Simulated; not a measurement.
# F6NaRb2Rh, r2SCAN: a self-consistent calculation at fixed positions

Program: an electronic-structure code (development build), plane waves with its own PAW datasets. The cell is a known structure type with other elements put in, then strained and with its atoms displaced. It was generated, and needn't be a real material.

## Input

Lengths are in Å, energies in eV and positions fractional. Keys for the starting density, mixing and convergence are left out.

```yaml
crystal:
  lattice:
    - [-0.000939, 4.457737, 4.459905]
    - [4.45753, -0.001523, 4.460489]
    - [4.45733, 4.45812, -0.001323]
  atoms:
    - { symbol: F, position: [0.750289, 0.248199, 0.262869] }
    - { symbol: F, position: [0.21022, 0.744974, 0.249471] }
    - { symbol: F, position: [0.245637, 0.784868, 0.748627] }
    - { symbol: F, position: [0.745392, 0.234063, 0.769845] }
    - { symbol: F, position: [0.215318, 0.236661, 0.770468] }
    - { symbol: F, position: [0.750659, 0.732692, 0.248645] }
    - { symbol: Na, position: [0.476261, 0.519454, 0.520979] }
    - { symbol: Rb, position: [0.2621, 0.213775, 0.26651] }
    - { symbol: Rb, position: [0.723736, 0.748279, 0.790091] }
    - { symbol: Rh, position: [0.022598, 0.005486, 0.992842] }
kpoints:
  mp_grid: { grid: [4, 4, 4], shift: [0.0, 0.0, 0.0] }
magnetization:
  spin_polarized: false
scf:
  occupations: { method: fermi_dirac, width: 0.0619 }
  lower_state_search: "off"
hamiltonian:
  pseudopotentials: { kind: paw }
  xc: r2scan
basis:
  ecutwfc: 500
```

## Result

- Free energy: -19325.6203 eV per cell, -1932.5620 eV per atom (its zero depends on the PAW datasets)
- Energy extrapolated to zero smearing: -19325.6203 eV per cell
- Valence electrons: 86
- k-points at the start of the run: 36
- Spin: not polarised

Electrons near each atom are the smooth valence density's integral over a sphere (radii in Å: F 0.96, Na 1.40, Rb 1.40, Rh 1.40). The spheres may overlap, only waves up to 11 Å⁻¹ are summed, and the values aren't ionic charges.

| Atom | Electrons |
|---|---|
| F 1 | 6.65 |
| F 2 | 6.70 |
| F 3 | 6.69 |
| F 4 | 6.67 |
| F 5 | 6.74 |
| F 6 | 6.67 |
| Na 7 | 8.38 |
| Rb 8 | 7.45 |
| Rb 9 | 7.45 |
| Rh 10 | 15.99 |

Long-wave Fourier components of the smooth valence density, as its integral over the cell times exp(-iG·r), in electrons:

| h k l | d, Å | Re | Im |
|---|---|---|---|
| 0 1 0 | 5.150 | 9.42 | 0.51 |
| 0 0 1 | 5.150 | 8.33 | 1.28 |
| 1 0 0 | 5.149 | 7.59 | -2.61 |
| 1 1 1 | 5.147 | 8.19 | -0.65 |
| 1 1 0 | 4.461 | 21.3 | -5.25 |
| 1 0 1 | 4.459 | 21.7 | -0.26 |
| 0 1 1 | 4.458 | 21.5 | 1.28 |
| 0 1 -1 | 3.154 | 14.9 | -2.17 |
| 1 0 -1 | 3.154 | 14.5 | 1.59 |
| 1 2 1 | 3.153 | 15.2 | -0.22 |
| 1 -1 0 | 3.153 | 14.9 | -2.03 |
| 2 1 1 | 3.153 | 15.9 | -9.55 |
| 1 1 2 | 3.152 | 15.1 | -2.36 |
| 1 1 -1 | 2.690 | -0.78 | -3.75 |

This state isn't known to be the ground state.
